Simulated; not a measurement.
# H2VPd8CsRh, a composed functional: a self-consistent calculation at fixed positions

Program: an electronic-structure code (development build), plane waves with its own PAW datasets. The cell is a crystal's, with a point defect. It was generated, and needn't be a real material.

## Input

Lengths are in Å, energies in eV and positions fractional. Keys for the starting density, mixing and convergence are left out.

```yaml
crystal:
  lattice:
    - [6.267741, 0.058888, -0.002338]
    - [-3.082871, 5.409536, 0.001593]
    - [-0.003293, 0.00069, 8.763042]
  atoms:
    - { symbol: H, position: [0.658771, 0.336698, 0.292932] }
    - { symbol: H, position: [0.319172, 0.654947, 0.701289] }
    - { symbol: V, position: [0.000326, 0.003483, 0.494436] }
    - { symbol: Pd, position: [0.676818, 0.342521, 0.067486] }
    - { symbol: Pd, position: [0.343387, 0.673844, 0.922287] }
    - { symbol: Cs, position: [0.994992, 0.004423, 0.007159] }
    - { symbol: Pd, position: [0.1619, 0.838904, 0.651295] }
    - { symbol: Pd, position: [0.161519, 0.330705, 0.650207] }
    - { symbol: Pd, position: [0.67061, 0.838935, 0.648142] }
    - { symbol: Pd, position: [0.832693, 0.142492, 0.3586] }
    - { symbol: Pd, position: [0.340911, 0.153199, 0.357424] }
    - { symbol: Pd, position: [0.831384, 0.666162, 0.352564] }
    - { symbol: Rh, position: [0.7317, 0.327393, 0.733982] }
kpoints:
  mp_grid: { grid: [4, 4, 2], shift: [0.0, 0.0, 0.0] }
magnetization:
  spin_polarized: false
scf:
  occupations: { method: fermi_dirac, width: 0.0163 }
  lower_state_search: "off"
hamiltonian:
  pseudopotentials: { kind: paw }
  xc: { exchange: r2scan, correlation: pbe }
basis:
  ecutwfc: 500
```

## Result

- Free energy: -70921.1070 eV per cell, -5455.4698 eV per atom (its zero depends on the PAW datasets)
- Energy extrapolated to zero smearing: -70921.1036 eV per cell
- Valence electrons: 185
- k-points at the start of the run: 20
- Spin: not polarised

Electrons near each atom are the smooth valence density's integral over a sphere (radii in Å: H 0.66, V 1.40, Pd 1.40, Cs 1.40, Rh 1.40). The spheres may overlap, only waves up to 11 Å⁻¹ are summed, and the values aren't ionic charges.

| Atom | Electrons |
|---|---|
| H 1 | 0.68 |
| H 2 | 0.67 |
| V 3 | 13.91 |
| Pd 4 | 17.02 |
| Pd 5 | 17.03 |
| Cs 6 | 6.69 |
| Pd 7 | 17.22 |
| Pd 8 | 17.27 |
| Pd 9 | 17.20 |
| Pd 10 | 17.39 |
| Pd 11 | 17.24 |
| Pd 12 | 17.24 |
| Rh 13 | 15.77 |

Long-wave Fourier components of the smooth valence density, as its integral over the cell times exp(-iG·r), in electrons:

| h k l | d, Å | Re | Im |
|---|---|---|---|
| 0 0 1 | 8.763 | -37.7 | 17.4 |
| 1 0 0 | 5.475 | 15.1 | 16.9 |
| 0 1 0 | 5.438 | 13.4 | -11.2 |
| 1 -1 0 | 5.386 | 5.30 | -7.69 |
| 1 0 -1 | 4.644 | -46.4 | 0.46 |
| 1 0 1 | 4.642 | -7.37 | -2.49 |
| 0 1 1 | 4.621 | -47.8 | -6.35 |
| 0 1 -1 | 4.620 | -11.0 | 9.40 |
| 1 -1 -1 | 4.590 | -1.17 | 12.8 |
| 1 -1 1 | 4.587 | -51.4 | -11.6 |
| 0 0 2 | 4.381 | -4.99 | -0.41 |
| 1 0 -2 | 3.422 | 4.37 | -6.52 |
| 1 0 2 | 3.420 | 1.30 | -11.6 |
| 0 1 2 | 3.412 | 7.44 | 10.9 |

This state isn't known to be the ground state.
